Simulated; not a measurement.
# K3MnF6, PBE +U: a self-consistent calculation at fixed positions

Program: an electronic-structure code (development build), plane waves with its own PAW datasets. The cell is a known structure type with other elements put in, at an estimated volume. It was generated, and needn't be a real material.

## Input

Lengths are in Å, energies in eV and positions fractional. Keys for the starting density, mixing and convergence are left out.

```yaml
crystal:
  lattice:
    - [0.0, 4.500911, 4.500911]
    - [4.500911, 0.0, 4.500911]
    - [4.500911, 4.500911, 0.0]
  atoms:
    - { symbol: K, position: [0.25, 0.25, 0.25] }
    - { symbol: K, position: [0.75, 0.75, 0.75] }
    - { symbol: K, position: [0.0, 0.0, 0.0] }
    - { symbol: Mn, position: [0.5, 0.5, 0.5] }
    - { symbol: F, position: [0.3076, 0.6924, 0.3076] }
    - { symbol: F, position: [0.3076, 0.6924, 0.6924] }
    - { symbol: F, position: [0.6924, 0.3076, 0.6924] }
    - { symbol: F, position: [0.6924, 0.3076, 0.3076] }
    - { symbol: F, position: [0.3076, 0.3076, 0.6924] }
    - { symbol: F, position: [0.6924, 0.6924, 0.3076] }
kpoints:
  mp_grid: { grid: [4, 4, 4], shift: [0.0, 0.0, 0.0] }
magnetization:
  spin_polarized: true
scf:
  occupations: { method: cold, width: 0.205 }
hamiltonian:
  pseudopotentials: { kind: paw }
  xc: pbe
  hubbard:
    projectors: all-electron-ortho-atomic
    sites: [{ species: Mn, l: d, u_eff: 6.68 }]
    double_counting: amf
basis:
  ecutwfc: 420
```

## Result

- Free energy: -13374.0204 eV per cell, -1337.4020 eV per atom (its zero depends on the PAW datasets)
- Energy extrapolated to zero smearing: -13374.0204 eV per cell
- Valence electrons: 84
- k-points at the start of the run: 36 (the crystal's symmetry wasn't imposed)
- Spin: collinear, with every site's spin moment under 0.01 μB

Electrons near each atom are the smooth valence density's integral over a sphere (radii in Å: K 1.40, Mn 1.40, F 0.96). The spheres may overlap, only waves up to 11 Å⁻¹ are summed, and the values aren't ionic charges.

| Atom | Electrons |
|---|---|
| K 1 | 7.77 |
| K 2 | 7.77 |
| K 3 | 7.83 |
| Mn 4 | 18.22 |
| F 5 | 6.80 |
| F 6 | 6.80 |
| F 7 | 6.80 |
| F 8 | 6.80 |
| F 9 | 6.80 |
| F 10 | 6.80 |

Eigenvalues of the Hubbard occupation matrices (spin up; spin down):

- Mn 4 3d: 0.09 0.23 0.24 0.99 0.99; 0.09 0.23 0.24 0.99 0.99

Long-wave Fourier components of the smooth valence density, as the integral over the cell of the density times exp(-iG·r), in electrons:

| h k l | d, Å | Re | Im |
|---|---|---|---|
| 0 0 1 | 5.197 | -19.7 | 0.00 |
| 0 1 0 | 5.197 | -19.7 | 0.00 |
| 1 0 0 | 5.197 | -19.7 | 0.00 |
| 1 1 1 | 5.197 | -19.7 | 0.00 |
| 0 1 1 | 4.501 | 21.7 | 0.00 |
| 1 0 1 | 4.501 | 21.7 | 0.00 |
| 1 1 0 | 4.501 | 21.7 | 0.00 |
| 1 2 1 | 3.183 | 20.7 | 0.00 |
| 2 1 1 | 3.183 | 20.7 | 0.00 |
| 0 1 -1 | 3.183 | 20.8 | 0.00 |
| 1 0 -1 | 3.183 | 20.7 | 0.00 |
| 1 1 2 | 3.183 | 20.7 | 0.00 |
| 1 -1 0 | 3.183 | 20.7 | 0.00 |
| 0 1 2 | 2.714 | -3.08 | 0.00 |

This state isn't known to be the ground state.
